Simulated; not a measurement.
# Br8Pa2, PBE: a self-consistent calculation at fixed positions

Program: an electronic-structure code (development build), plane waves with its own PAW datasets. The cell is disordered. It was generated, and needn't be a real material.

## Input

Lengths are in Å, energies in eV and positions fractional. Keys for the starting density, mixing and convergence are left out.

```yaml
crystal:
  lattice:
    - [6.031577, -0.73856, -0.110285]
    - [1.04072, 9.944699, -0.524989]
    - [0.730217, 0.528065, 5.666424]
  atoms:
    - { symbol: Br, position: [0.77062, 0.599525, 0.989613] }
    - { symbol: Br, position: [0.597291, 0.87501, 0.075013] }
    - { symbol: Br, position: [0.450566, 0.257671, 0.496018] }
    - { symbol: Br, position: [0.893582, 0.370855, 0.312502] }
    - { symbol: Br, position: [0.562846, 0.654822, 0.534247] }
    - { symbol: Br, position: [0.291497, 0.543486, 0.15054] }
    - { symbol: Br, position: [0.162401, 0.478098, 0.676138] }
    - { symbol: Br, position: [0.551779, 0.970016, 0.582271] }
    - { symbol: Pa, position: [0.9656, 0.144323, 0.85373] }
    - { symbol: Pa, position: [0.067637, 0.838578, 0.3881] }
kpoints:
  mp_grid: { grid: [3, 2, 3], shift: [0.0, 0.5, 0.0] }
magnetization:
  spin_polarized: false
scf:
  occupations: { method: fermi_dirac }
  lower_state_search: "off"
hamiltonian:
  pseudopotentials: { kind: paw }
  xc: pbe
basis:
  ecutwfc: 420
```

## Result

- Free energy: -49557.4988 eV per cell, -4955.7499 eV per atom (its zero depends on the PAW datasets)
- Energy extrapolated to zero smearing: -49557.0030 eV per cell
- Valence electrons: 82
- k-points at the start of the run: 9
- Spin: not polarised

Electrons near each atom are the smooth valence density's integral over a sphere (radii in Å: Br 1.40, Pa 1.40). The spheres may overlap, only waves up to 11 Å⁻¹ are summed, and the values aren't ionic charges.

| Atom | Electrons |
|---|---|
| Br 1 | 5.91 |
| Br 2 | 5.99 |
| Br 3 | 5.95 |
| Br 4 | 5.94 |
| Br 5 | 5.95 |
| Br 6 | 5.90 |
| Br 7 | 5.92 |
| Br 8 | 6.00 |
| Pa 9 | 9.47 |
| Pa 10 | 9.45 |

Long-wave Fourier components of the smooth valence density, as its integral over the cell times exp(-iG·r), in electrons:

| h k l | d, Å | Re | Im |
|---|---|---|---|
| 0 1 0 | 9.996 | -2.28 | 5.36 |
| 1 0 0 | 6.047 | 3.97 | 2.53 |
| 0 0 1 | 5.702 | -8.15 | -1.69 |
| 1 -1 0 | 5.225 | 0.98 | 11.1 |
| 1 1 0 | 5.125 | -1.53 | -1.51 |
| 0 1 1 | 5.074 | 6.36 | 3.49 |
| 0 2 0 | 4.998 | 2.84 | 1.17 |
| 0 1 -1 | 4.840 | -9.61 | -4.13 |
| 1 0 1 | 4.368 | 4.77 | 6.66 |
| 1 1 1 | 4.042 | 1.51 | -11.1 |
| 1 -1 1 | 3.965 | -5.27 | 12.9 |
| 1 0 -1 | 3.959 | 6.11 | 6.15 |
| 1 -2 0 | 3.895 | -4.02 | -4.12 |
| 0 2 1 | 3.865 | 17.5 | -6.48 |

This state isn't known to be the ground state.
